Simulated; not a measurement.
# Li4Be2, a composed functional: a self-consistent calculation at fixed positions

Program: an electronic-structure code (development build), plane waves with its own PAW datasets. The cell is a known structure type with other elements put in, at an estimated volume. It was generated, and needn't be a real material.

## Input

Lengths are in Å, energies in eV and positions fractional. Keys for the starting density, mixing and convergence are left out.

```yaml
crystal:
  lattice:
    - [3.324407, 0.0, 0.0]
    - [0.0, 3.324407, 0.0]
    - [0.0, 0.0, 6.168823]
  atoms:
    - { symbol: Li, position: [0.75, 0.25, 0.0] }
    - { symbol: Li, position: [0.25, 0.75, 0.0] }
    - { symbol: Li, position: [0.25, 0.25, 0.3452] }
    - { symbol: Li, position: [0.75, 0.75, 0.6548] }
    - { symbol: Be, position: [0.25, 0.25, 0.71946] }
    - { symbol: Be, position: [0.75, 0.75, 0.28054] }
kpoints:
  mp_grid: { grid: [4, 4, 2], shift: [0, 0, 0] }
magnetization:
  spin_polarized: false
scf:
  occupations: { method: fermi_dirac }
hamiltonian:
  pseudopotentials: { kind: paw }
  xc: { preset: r2scan0, exx: 0.16 }
basis:
  ecutwfc: 500
```

## Result

The hybrid ran on the mesh above. Its free energy and density were then corrected to a 5×5×3 mesh, by adding the change that an r2SCAN run showed between the two meshes.

- Free energy: -1003.6467 eV per cell, -167.2744 eV per atom (its zero depends on the PAW datasets)
- Valence electrons: 16
- k-points at the start of the run: 12
- Spin: not polarised

Electrons near each atom are the smooth valence density's integral over a sphere (radii in Å: Li 1.40, Be 1.31). The spheres may overlap, only waves up to 11 Å⁻¹ are summed, and the values aren't ionic charges.

| Atom | Electrons |
|---|---|
| Li 1 | 3.15 |
| Li 2 | 3.15 |
| Li 3 | 3.05 |
| Li 4 | 3.05 |
| Be 5 | 1.58 |
| Be 6 | 1.58 |

Long-wave Fourier components of the smooth valence density, as its integral over the cell times exp(-iG·r), in electrons:

| h k l | d, Å | Re | Im |
|---|---|---|---|
| 0 0 1 | 6.169 | 1.74 | 0.00 |
| 0 0 2 | 3.084 | 1.44 | 0.00 |
| 0 1 1 | 2.926 | -2.14 | 0.00 |
| 0 1 -1 | 2.926 | 2.14 | 0.00 |
| 1 0 1 | 2.926 | -2.14 | 0.00 |
| 1 0 -1 | 2.926 | 2.14 | 0.00 |
| 1 1 0 | 2.351 | -0.24 | 0.00 |
| 1 -1 0 | 2.351 | 0.24 | 0.00 |
| 0 1 2 | 2.261 | 3.01 | 0.00 |
| 0 1 -2 | 2.261 | -3.01 | 0.00 |
| 1 0 2 | 2.261 | 3.01 | 0.00 |
| 1 0 -2 | 2.261 | -3.01 | 0.00 |
| 1 1 1 | 2.197 | 4.79 | 0.00 |
| 1 1 -1 | 2.197 | 4.79 | 0.00 |

This state isn't known to be the ground state.
